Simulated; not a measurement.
# AsCs, a composed functional: a self-consistent calculation at fixed positions

Program: an electronic-structure code (development build), plane waves with its own PAW datasets. The cell is a known structure type with other elements put in, then strained and with its atoms displaced. It was generated, and needn't be a real material.

## Input

Lengths are in Å, energies in eV and positions fractional. Keys for the starting density, mixing and convergence are left out.

```yaml
crystal:
  lattice:
    - [2.284385, 3.889906, 0.027416]
    - [-2.272162, 3.882849, 0.045979]
    - [-0.020732, -2.552893, 4.011565]
  atoms:
    - { symbol: As, position: [0.005941, 0.035056, 0.043476] }
    - { symbol: Cs, position: [0.528505, 0.47117, 0.487063] }
kpoints:
  mp_grid: { grid: [3, 3, 3], shift: [0, 0, 0] }
magnetization:
  spin_polarized: false
scf:
  occupations: { method: fermi_dirac, width: 0.0111 }
hamiltonian:
  pseudopotentials: { kind: paw }
  xc:
    exchange: pbe
    correlation: pbe
    exx: [{ coeff: 0.397, omega: 0.734 }, { coeff: 0.058 }]
basis:
  ecutwfc: 420
```

## Result

The hybrid ran on the mesh above. Its free energy and density were then corrected to a 5×5×5 mesh, by adding the change that a PBE run showed between the two meshes.

- Free energy: -10533.6112 eV per cell, -5266.8056 eV per atom (its zero depends on the PAW datasets)
- Valence electrons: 24
- k-points at the start of the run: 14
- Spin: not polarised

Electrons near each atom are the smooth valence density's integral over a sphere (radii in Å: As 1.40, Cs 1.40). The spheres may overlap, only waves up to 11 Å⁻¹ are summed, and the values aren't ionic charges.

| Atom | Electrons |
|---|---|
| As 1 | 13.78 |
| Cs 2 | 6.72 |

Long-wave Fourier components of the smooth valence density, as its integral over the cell times exp(-iG·r), in electrons:

| h k l | d, Å | Re | Im |
|---|---|---|---|
| 0 0 1 | 4.035 | 6.71 | -3.56 |
| 0 1 0 | 3.752 | 6.89 | -3.25 |
| 1 0 0 | 3.746 | 7.19 | 0.34 |
| 1 1 -1 | 3.680 | 7.11 | 0.50 |
| 1 1 0 | 3.299 | 13.8 | -2.72 |
| 1 0 -1 | 3.296 | 13.8 | 1.60 |
| 0 1 -1 | 3.269 | 14.1 | 0.91 |
| 0 1 1 | 2.416 | 9.00 | -3.61 |
| 1 0 1 | 2.402 | 9.61 | -2.74 |
| 1 1 -2 | 2.366 | 9.45 | 2.15 |
| 1 -1 0 | 2.278 | 9.12 | 1.03 |
| 2 1 -1 | 2.255 | 9.17 | -0.48 |
| 1 2 -1 | 2.249 | 8.96 | -1.50 |
| 1 1 1 | 2.073 | 5.54 | -3.80 |

This state isn't known to be the ground state.
